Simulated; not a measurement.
# F6HgBiCs2, r2SCAN: a self-consistent calculation at fixed positions

Program: an electronic-structure code (development build), plane waves with its own PAW datasets. The cell is a known structure type with other elements put in, at an estimated volume, with no exact symmetry. It was generated, and needn't be a real material.

## Input

Lengths are in Å, energies in eV and positions fractional. Keys for the starting density, mixing and convergence are left out.

```yaml
crystal:
  lattice:
    - [-0.11730745, 4.65382466, 4.77936914]
    - [4.84570527, -0.07726895, 4.73933065]
    - [4.86577001, 4.63385092, -0.0973337]
  atoms:
    - { symbol: F, position: [0.769308, 0.24435, 0.249465] }
    - { symbol: F, position: [0.232786, 0.760091, 0.253406] }
    - { symbol: F, position: [0.235961, 0.755946, 0.766882] }
    - { symbol: F, position: [0.759639, 0.238103, 0.762695] }
    - { symbol: F, position: [0.252136, 0.235186, 0.753585] }
    - { symbol: F, position: [0.755636, 0.763212, 0.235895] }
    - { symbol: Hg, position: [0.495976, 0.499281, 0.487533] }
    - { symbol: Bi, position: [0.988552, 0.993331, 0.009106] }
    - { symbol: Cs, position: [0.254793, 0.238736, 0.25122] }
    - { symbol: Cs, position: [0.755954, 0.751863, 0.753729] }
kpoints:
  mp_grid: { grid: [3, 3, 3], shift: [0.0, 0.5, 0.5] }
magnetization:
  spin_polarized: false
scf:
  occupations: { method: gaussian, width: 0.0852 }
  lower_state_search: "off"
hamiltonian:
  pseudopotentials: { kind: paw }
  xc: r2scan
basis:
  ecutwfc: 500
```

## Result

- Free energy: -42475.3689 eV per cell, -4247.5369 eV per atom (its zero depends on the PAW datasets)
- Energy extrapolated to zero smearing: -42475.3596 eV per cell
- Valence electrons: 95
- k-points at the start of the run: 14
- Spin: not polarised

Electrons near each atom are the smooth valence density's integral over a sphere (radii in Å: F 0.96, Hg 1.40, Bi 1.40, Cs 1.40). The spheres may overlap, only waves up to 11 Å⁻¹ are summed, and the values aren't ionic charges.

| Atom | Electrons |
|---|---|
| F 1 | 6.67 |
| F 2 | 6.70 |
| F 3 | 6.67 |
| F 4 | 6.69 |
| F 5 | 6.67 |
| F 6 | 6.70 |
| Hg 7 | 18.41 |
| Bi 8 | 12.53 |
| Cs 9 | 6.67 |
| Cs 10 | 6.67 |

Long-wave Fourier components of the smooth valence density, as its integral over the cell times exp(-iG·r), in electrons:

| h k l | d, Å | Re | Im |
|---|---|---|---|
| 1 0 0 | 5.606 | -2.71 | 0.36 |
| 0 0 1 | 5.577 | -3.41 | -1.99 |
| 0 1 0 | 5.550 | -2.31 | 0.40 |
| 1 1 1 | 5.430 | -4.98 | -1.18 |
| 0 1 1 | 4.912 | 29.2 | 1.61 |
| 1 1 0 | 4.806 | 29.1 | 2.16 |
| 1 0 1 | 4.681 | 29.0 | 1.93 |
| 1 0 -1 | 3.485 | 18.8 | 1.42 |
| 1 -1 0 | 3.424 | 18.6 | -0.30 |
| 1 2 1 | 3.388 | 18.1 | 2.85 |
| 0 1 -1 | 3.375 | 18.2 | 0.44 |
| 1 1 2 | 3.355 | 17.8 | 5.02 |
| 2 1 1 | 3.333 | 17.6 | 1.58 |
| 1 -1 -1 | 2.980 | -5.46 | 1.42 |

This state isn't known to be the ground state.
